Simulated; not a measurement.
# Se6Br2Cd2, revPBE: a self-consistent calculation at fixed positions

Program: an electronic-structure code (development build), plane waves with its own PAW datasets. The cell is a known structure type with other elements put in, at an estimated volume. It was generated, and needn't be a real material.

## Input

Lengths are in Å, energies in eV and positions fractional. Keys for the starting density, mixing and convergence are left out.

```yaml
crystal:
  lattice:
    - [-2.987706, 0.0, 6.748511]
    - [6.472449, 0.0, 0.0]
    - [1.742372, 6.355201, 3.374255]
  atoms:
    - { symbol: Se, position: [0.07831, 0.09689, 0.86722] }
    - { symbol: Se, position: [0.94553, 0.46411, 0.13278] }
    - { symbol: Br, position: [0.7241, 0.8051, 0.0478] }
    - { symbol: Br, position: [0.7719, 0.3529, 0.9522] }
    - { symbol: Se, position: [0.51661, 0.96001, 0.10538] }
    - { symbol: Se, position: [0.62199, 0.56539, 0.89462] }
    - { symbol: Se, position: [0.69343, 0.57983, 0.33474] }
    - { symbol: Se, position: [0.02817, 0.41457, 0.66526] }
    - { symbol: Cd, position: [0.11348, 0.0855, 0.35108] }
    - { symbol: Cd, position: [0.46456, 0.93658, 0.64892] }
kpoints:
  mp_grid: { grid: [3, 4, 3], shift: [0.5, 0.5, 0.5] }
magnetization:
  spin_polarized: false
scf:
  occupations: { method: fermi_dirac }
  lower_state_search: "off"
hamiltonian:
  pseudopotentials: { kind: paw }
  xc: revpbe
basis:
  ecutwfc: 420
```

## Result

- Free energy: -54917.8791 eV per cell, -5491.7879 eV per atom (its zero depends on the PAW datasets)
- Energy extrapolated to zero smearing: -54917.7751 eV per cell
- Valence electrons: 150
- k-points at the start of the run: 18
- Spin: not polarised

Electrons near each atom are the smooth valence density's integral over a sphere (radii in Å: Se 1.40, Br 1.40, Cd 1.40). The spheres may overlap, only waves up to 11 Å⁻¹ are summed, and the values aren't ionic charges.

| Atom | Electrons |
|---|---|
| Se 1 | 15.15 |
| Se 2 | 15.15 |
| Br 3 | 7.16 |
| Br 4 | 7.16 |
| Se 5 | 15.47 |
| Se 6 | 15.47 |
| Se 7 | 15.15 |
| Se 8 | 15.15 |
| Cd 9 | 18.55 |
| Cd 10 | 18.55 |

Long-wave Fourier components of the smooth valence density, as its integral over the cell times exp(-iG·r), in electrons:

| h k l | d, Å | Re | Im |
|---|---|---|---|
| 0 0 1 | 6.355 | 16.7 | 0.00 |
| 1 0 0 | 5.960 | 6.58 | 15.3 |
| 1 0 1 | 5.960 | 6.58 | 15.3 |
| 0 1 0 | 5.365 | 4.08 | -3.93 |
| 0 1 1 | 5.365 | -4.08 | 3.93 |
| 1 -1 1 | 4.264 | -14.6 | -10.7 |
| 1 -1 -1 | 4.264 | 14.6 | 10.7 |
| 1 0 -1 | 3.588 | -12.7 | 21.4 |
| 1 0 2 | 3.588 | -12.7 | 21.4 |
| 2 -1 0 | 3.492 | 25.7 | 4.82 |
| 2 -1 1 | 3.492 | -25.7 | -4.82 |
| 0 1 2 | 3.445 | 9.71 | 0.50 |
| 0 1 -1 | 3.445 | -9.71 | -0.50 |
| 2 0 1 | 3.374 | 1.95 | 15.0 |

This state isn't known to be the ground state.
